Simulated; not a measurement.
# Ca2Ti2Si2O10, a composed functional +U: a self-consistent calculation at fixed positions

Program: an electronic-structure code (development build), plane waves with its own PAW datasets. The cell is a slab in vacuum. It was generated, and needn't be a real material.

## Input

Lengths are in Å, energies in eV and positions fractional. Keys for the starting density, mixing and convergence are left out.

```yaml
crystal:
  lattice:
    - [6.992947, 0.0, 0.0]
    - [1.351144, -5.246186, 0.0]
    - [0.0, 0.0, 14.629641]
  atoms:
    - { symbol: Ca, position: [0.284886, 0.762716, 0.051915] }
    - { symbol: Ca, position: [0.971898, 0.860915, 0.278704] }
    - { symbol: Ti, position: [0.122431, 0.317461, 0.167554] }
    - { symbol: Ti, position: [0.627538, 0.339189, 0.169544] }
    - { symbol: Si, position: [0.792423, 0.739133, 0.056706] }
    - { symbol: Si, position: [0.466926, 0.906722, 0.274599] }
    - { symbol: O, position: [0.89847, 0.222535, 0.193088] }
    - { symbol: O, position: [0.359645, 0.4199, 0.147105] }
    - { symbol: O, position: [0.653321, 0.035829, 0.082649] }
    - { symbol: O, position: [0.137488, 0.441295, 0.299264] }
    - { symbol: O, position: [0.598334, 0.612969, 0.250056] }
    - { symbol: O, position: [0.128171, 0.221387, 0.033555] }
    - { symbol: O, position: [0.993181, 0.673455, 0.132045] }
    - { symbol: O, position: [0.6808, 0.51289, 0.065386] }
    - { symbol: O, position: [0.261438, 0.971766, 0.200015] }
    - { symbol: O, position: [0.592575, 0.097691, 0.268343] }
kpoints:
  mp_grid: { grid: [3, 4, 1], shift: [0.0, 0.0, 0.0] }
magnetization:
  spin_polarized: true
scf:
  occupations: { method: fermi_dirac, width: 0.0678 }
hamiltonian:
  pseudopotentials: { kind: paw }
  xc:
    exchange: { pbe: { weight: 1.0, kappa: 1.057, mu: 0.1916 } }
    correlation: { pbesol: 1.0 }
  hubbard:
    projectors: all-electron-ortho-atomic
    sites: [{ species: Ti, l: d, u_eff: 6.04 }]
basis:
  ecutwfc: 420
```

## Result

- Free energy: -15565.4611 eV per cell, -972.8413 eV per atom (its zero depends on the PAW datasets)
- Energy extrapolated to zero smearing: -15565.4187 eV per cell
- Valence electrons: 112
- k-points at the start of the run: 7
- Spin: collinear
- Total spin moment of the cell: about 0.0 μB

Electrons near each atom are the smooth valence density's integral over a sphere (radii in Å: Ca 1.40, Ti 1.40, Si 1.40, O 0.95). The spheres may overlap, only waves up to 11 Å⁻¹ are summed, and the values aren't ionic charges. The spin moments are the program's own, from other spheres that don't overlap.

| Atom | Electrons | Spin moment, μB |
|---|---|---|
| Ca 1 | 8.42 | 0.00 |
| Ca 2 | 8.49 | 0.00 |
| Ti 3 | 12.05 | -0.04 |
| Ti 4 | 12.22 | -0.04 |
| Si 5 | 5.35 | -0.04 |
| Si 6 | 5.89 | -0.03 |
| O 7 | 5.85 | 0.06 |
| O 8 | 5.81 | 0.09 |
| O 9 | 5.72 | -0.02 |
| O 10 | 5.51 | 0.35 |
| O 11 | 5.83 | -0.01 |
| O 12 | 5.49 | 0.36 |
| O 13 | 5.79 | -0.02 |
| O 14 | 5.87 | -0.02 |
| O 15 | 5.79 | -0.02 |
| O 16 | 5.91 | -0.01 |

Long-wave Fourier components of the smooth valence density, as the integral over the cell of the density times exp(-iG·r), in electrons:

| h k l | d, Å | Re | Im |
|---|---|---|---|
| 0 0 1 | 14.630 | 47.3 | -82.4 |
| 0 0 2 | 7.315 | -28.1 | -47.0 |
| 1 0 0 | 6.772 | 3.61 | -3.04 |
| 1 0 1 | 6.146 | -0.77 | -5.31 |
| 1 0 -1 | 6.146 | 0.11 | 0.30 |
| 0 1 0 | 5.246 | -6.87 | -10.2 |
| 1 0 2 | 4.969 | -2.58 | -1.43 |
| 1 0 -2 | 4.969 | -1.36 | -4.21 |
| 0 1 1 | 4.938 | -15.7 | -0.42 |
| 0 1 -1 | 4.938 | 4.22 | -9.96 |
| 0 0 3 | 4.877 | -14.6 | 1.48 |
| 1 1 0 | 4.762 | 1.47 | 0.53 |
| 1 1 1 | 4.528 | 7.23 | -6.95 |
| 1 1 -1 | 4.528 | -0.63 | -4.84 |

This state isn't known to be the ground state.
